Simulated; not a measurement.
# TbAg2, a composed functional: a self-consistent calculation at fixed positions

Program: an electronic-structure code (development build), plane waves with its own PAW datasets. The cell is a known structure type with other elements put in, then strained and with its atoms displaced. It was generated, and needn't be a real material.

## Input

Lengths are in Å, energies in eV and positions fractional. Keys for the starting density, mixing and convergence are left out.

```yaml
crystal:
  lattice:
    - [2.368733, 4.075978, -0.010925]
    - [-2.401797, 4.095067, -0.058436]
    - [0.032945, -0.027768, 3.374504]
  atoms:
    - { symbol: Tb, position: [0.021794, 0.961093, 0.021964] }
    - { symbol: Ag, position: [0.398353, 0.314967, 0.455411] }
    - { symbol: Ag, position: [0.684614, 0.61928, 0.551374] }
kpoints:
  mp_grid: { grid: [5, 4, 5], shift: [0.5, 0.5, 0.5] }
magnetization:
  spin_polarized: false
scf:
  occupations: { method: cold, width: 0.0839 }
hamiltonian:
  pseudopotentials: { kind: paw }
  xc: { exchange: r2scan, correlation: pbe }
basis:
  ecutwfc: 500
```

## Result

- Free energy: -25157.3359 eV per cell, -8385.7786 eV per atom (its zero depends on the PAW datasets)
- Energy extrapolated to zero smearing: -25157.3344 eV per cell
- Valence electrons: 57
- k-points at the start of the run: 50
- Spin: not polarised

Electrons near each atom are the smooth valence density's integral over a sphere (radii in Å: Tb 1.40, Ag 1.40). The spheres may overlap, only waves up to 11 Å⁻¹ are summed, and the values aren't ionic charges.

| Atom | Electrons |
|---|---|
| Tb 1 | 16.76 |
| Ag 2 | 18.24 |
| Ag 3 | 18.23 |

Long-wave Fourier components of the smooth valence density, as its integral over the cell times exp(-iG·r), in electrons:

| h k l | d, Å | Re | Im |
|---|---|---|---|
| 0 1 0 | 4.133 | -3.44 | -0.17 |
| 1 0 0 | 4.105 | -4.28 | 2.95 |
| 1 1 0 | 4.085 | 5.48 | 1.97 |
| 0 0 1 | 3.374 | -13.7 | -1.17 |
| 0 1 -1 | 2.647 | 27.3 | 7.98 |
| 1 1 -1 | 2.623 | 9.65 | 2.53 |
| 1 0 1 | 2.617 | 17.8 | -5.09 |
| 1 0 -1 | 2.596 | 28.2 | -4.39 |
| 0 1 1 | 2.582 | 16.9 | 2.35 |
| 1 1 1 | 2.580 | 22.5 | -1.25 |
| 1 -1 0 | 2.385 | 27.1 | -12.8 |
| 1 2 0 | 2.373 | 27.9 | 6.19 |
| 2 1 0 | 2.357 | 27.3 | -6.11 |
| 0 2 0 | 2.067 | 1.73 | 1.42 |

This state isn't known to be the ground state.
